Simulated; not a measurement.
# Hg2AsPS2, RPBE with spin-orbit coupling: a self-consistent calculation at fixed positions

Program: an electronic-structure code (development build), plane waves with its own PAW datasets. The cell is a crystal's, with a point defect. It was generated, and needn't be a real material.

## Input

Lengths are in Å, energies in eV and positions fractional. Keys for the starting density, mixing and convergence are left out.

```yaml
crystal:
  lattice:
    - [-0.037477, 0.02434, 4.760132]
    - [3.601964, 0.024617, -0.027269]
    - [1.862252, 6.460479, -2.363101]
  atoms:
    - { symbol: Hg, position: [0.635122, 0.895691, 0.246007] }
    - { symbol: Hg, position: [0.365436, 0.091576, 0.773538] }
    - { symbol: As, position: [0.244511, 0.483608, 0.003027] }
    - { symbol: P, position: [0.773245, 0.560507, 0.969894] }
    - { symbol: S, position: [0.218438, 0.853654, 0.408589] }
    - { symbol: S, position: [0.7937, 0.197231, 0.586233] }
kpoints:
  mp_grid: { grid: [4, 5, 3], shift: [0.0, 0.5, 0.0] }
magnetization:
  noncollinear: true
  spin_orbit: true
scf:
  occupations: { method: gaussian, width: 0.1811 }
hamiltonian:
  pseudopotentials: { kind: paw_fr }
  xc: rpbe
basis:
  ecutwfc: 420
```

## Result

- Free energy: -35163.9349 eV per cell, -5860.6558 eV per atom (its zero depends on the PAW datasets)
- Energy extrapolated to zero smearing: -35163.8998 eV per cell
- Valence electrons: 72
- k-points at the start of the run: 31
- Spin: spinor wavefunctions, with every site's spin moment under 0.01 μB

Electrons near each atom are the smooth valence density's integral over a sphere (radii in Å: Hg 1.40, As 1.40, P 1.39, S 1.32). The spheres may overlap, only waves up to 11 Å⁻¹ are summed, and the values aren't ionic charges.

| Atom | Electrons |
|---|---|
| Hg 1 | 18.67 |
| Hg 2 | 18.78 |
| As 3 | 14.32 |
| P 4 | 4.62 |
| S 5 | 5.15 |
| S 6 | 5.14 |

Long-wave Fourier components of the smooth valence density, as its integral over the cell times exp(-iG·r), in electrons:

| h k l | d, Å | Re | Im |
|---|---|---|---|
| 0 0 1 | 6.460 | 11.9 | 0.14 |
| 1 0 0 | 4.481 | -18.2 | -9.15 |
| 1 0 -1 | 4.452 | -21.1 | -10.9 |
| 0 1 1 | 3.481 | 5.26 | -0.93 |
| 0 1 0 | 3.457 | 12.6 | 0.14 |
| 0 0 2 | 3.230 | -10.9 | 3.61 |
| 1 0 1 | 3.209 | 13.9 | -9.47 |
| 1 0 -2 | 3.178 | 10.7 | -6.71 |
| 1 -1 -1 | 2.894 | -18.9 | 8.17 |
| 1 1 0 | 2.851 | -20.8 | 6.45 |
| 0 1 2 | 2.781 | -29.8 | 1.07 |
| 0 1 -1 | 2.744 | -25.6 | -0.93 |
| 1 -1 -2 | 2.646 | -5.01 | 7.46 |
| 1 -1 0 | 2.636 | -4.43 | 7.66 |

This state isn't known to be the ground state.
